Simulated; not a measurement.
# Au2, PBE: a self-consistent calculation at fixed positions

Program: an electronic-structure code (development build), plane waves with its own PAW datasets. The cell is a known structure type with other elements put in, then strained and with its atoms displaced. It was generated, and needn't be a real material.

## Input

Lengths are in Å, energies in eV and positions fractional. Keys for the starting density, mixing and convergence are left out.

```yaml
crystal:
  lattice:
    - [3.046034, 0.012496, 0.005214]
    - [-1.512195, 2.661593, 0.010605]
    - [0.008233, 0.024088, 4.851405]
  atoms:
    - { symbol: Au, position: [0.3035, 0.683401, 0.23436] }
    - { symbol: Au, position: [0.703757, 0.320296, 0.742626] }
kpoints:
  mp_grid: { grid: [7, 7, 4], shift: [0.0, 0.5, 0.0] }
magnetization:
  spin_polarized: false
scf:
  occupations: { method: gaussian, width: 0.0806 }
  lower_state_search: "off"
hamiltonian:
  pseudopotentials: { kind: paw }
  xc: pbe
basis:
  ecutwfc: 420
```

## Result

- Free energy: -26298.4989 eV per cell, -13149.2494 eV per atom (its zero depends on the PAW datasets)
- Energy extrapolated to zero smearing: -26298.4975 eV per cell
- Valence electrons: 38
- k-points at the start of the run: 99
- Spin: not polarised

Electrons near each atom are the smooth valence density's integral over a sphere (radii in Å: Au 1.40). The spheres may overlap, only waves up to 11 Å⁻¹ are summed, and the values aren't ionic charges.

| Atom | Electrons |
|---|---|
| Au 1 | 17.69 |
| Au 2 | 17.69 |

Long-wave Fourier components of the smooth valence density, as its integral over the cell times exp(-iG·r), in electrons:

| h k l | d, Å | Re | Im |
|---|---|---|---|
| 0 0 1 | 4.851 | 0.81 | 0.06 |
| 0 1 0 | 2.668 | -8.69 | 0.10 |
| 1 0 0 | 2.655 | -6.38 | 0.14 |
| 1 -1 0 | 2.636 | -15.2 | 0.17 |
| 0 0 2 | 2.426 | -18.5 | -2.69 |
| 0 1 1 | 2.347 | 16.1 | 0.98 |
| 1 0 1 | 2.336 | -17.1 | -0.85 |
| 0 1 -1 | 2.328 | -16.3 | 1.37 |
| 1 0 -1 | 2.321 | 16.6 | -1.58 |
| 1 -1 -1 | 2.318 | -12.2 | 1.02 |
| 1 -1 1 | 2.314 | 11.5 | 0.71 |
| 0 1 2 | 1.804 | 5.40 | 0.72 |
| 1 0 2 | 1.798 | 3.00 | 0.37 |
| 1 -1 -2 | 1.787 | 7.96 | -1.25 |

This state isn't known to be the ground state.
